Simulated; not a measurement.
# Bi4MnS6, a composed functional: a self-consistent calculation at fixed positions

Program: an electronic-structure code (development build), plane waves with its own PAW datasets. The cell is a crystal's, with a point defect. It was generated, and needn't be a real material.

## Input

Lengths are in Å, energies in eV and positions fractional. Keys for the starting density, mixing and convergence are left out.

```yaml
crystal:
  lattice:
    - [-0.106308, 3.860371, 0.031365]
    - [6.459542, -2.103117, -0.082395]
    - [3.107295, -0.171075, -11.503131]
  atoms:
    - { symbol: Bi, position: [0.116274, 0.24332, 0.073673] }
    - { symbol: Bi, position: [0.882234, 0.763788, 0.923658] }
    - { symbol: Bi, position: [0.317445, 0.646525, 0.338636] }
    - { symbol: Bi, position: [0.6604, 0.353478, 0.667303] }
    - { symbol: Mn, position: [0.006611, 0.00235, 0.497627] }
    - { symbol: S, position: [0.977757, 0.932962, 0.299975] }
    - { symbol: S, position: [0.030342, 0.064278, 0.697795] }
    - { symbol: S, position: [0.246978, 0.518203, 0.858648] }
    - { symbol: S, position: [0.74064, 0.476929, 0.142816] }
    - { symbol: S, position: [0.65085, 0.293048, 0.454681] }
    - { symbol: S, position: [0.491052, 0.980638, 0.998707] }
kpoints:
  mp_grid: { grid: [5, 3, 2], shift: [0.0, 0.5, 0.0] }
magnetization:
  spin_polarized: false
scf:
  occupations: { method: fermi_dirac, width: 0.0421 }
  lower_state_search: "off"
hamiltonian:
  pseudopotentials: { kind: paw }
  xc: { exchange: { b88: 0.83, pbe: 0.17 }, correlation: lyp }
basis:
  ecutwfc: 420
```

## Result

- Free energy: -59011.5436 eV per cell, -5364.6858 eV per atom (its zero depends on the PAW datasets)
- Energy extrapolated to zero smearing: -59011.5069 eV per cell
- Valence electrons: 111
- k-points at the start of the run: 16
- Spin: not polarised

Electrons near each atom are the smooth valence density's integral over a sphere (radii in Å: Bi 1.40, Mn 1.40, S 1.32). The spheres may overlap, only waves up to 11 Å⁻¹ are summed, and the values aren't ionic charges.

| Atom | Electrons |
|---|---|
| Bi 1 | 12.72 |
| Bi 2 | 12.76 |
| Bi 3 | 12.71 |
| Bi 4 | 12.71 |
| Mn 5 | 14.02 |
| S 6 | 5.35 |
| S 7 | 5.34 |
| S 8 | 5.33 |
| S 9 | 5.30 |
| S 10 | 5.26 |
| S 11 | 5.38 |

Long-wave Fourier components of the smooth valence density, as its integral over the cell times exp(-iG·r), in electrons:

| h k l | d, Å | Re | Im |
|---|---|---|---|
| 0 0 1 | 11.469 | -0.03 | -1.36 |
| 0 1 1 | 6.166 | -0.05 | 5.22 |
| 0 1 0 | 6.162 | 2.88 | -4.45 |
| 0 0 2 | 5.735 | 15.2 | 3.71 |
| 0 1 2 | 4.911 | -16.0 | -3.24 |
| 0 1 -1 | 4.904 | -13.5 | 4.07 |
| 0 0 3 | 3.823 | 11.3 | -3.98 |
| 1 -1 0 | 3.732 | 17.6 | -3.21 |
| 0 1 3 | 3.731 | -29.7 | 3.85 |
| 0 1 -2 | 3.726 | 46.3 | -2.38 |
| 1 -1 -1 | 3.654 | -12.4 | 2.04 |
| 1 0 0 | 3.630 | 17.6 | 1.33 |
| 1 0 1 | 3.528 | -10.9 | -2.12 |
| 1 -1 1 | 3.452 | 12.6 | 4.77 |

This state isn't known to be the ground state.
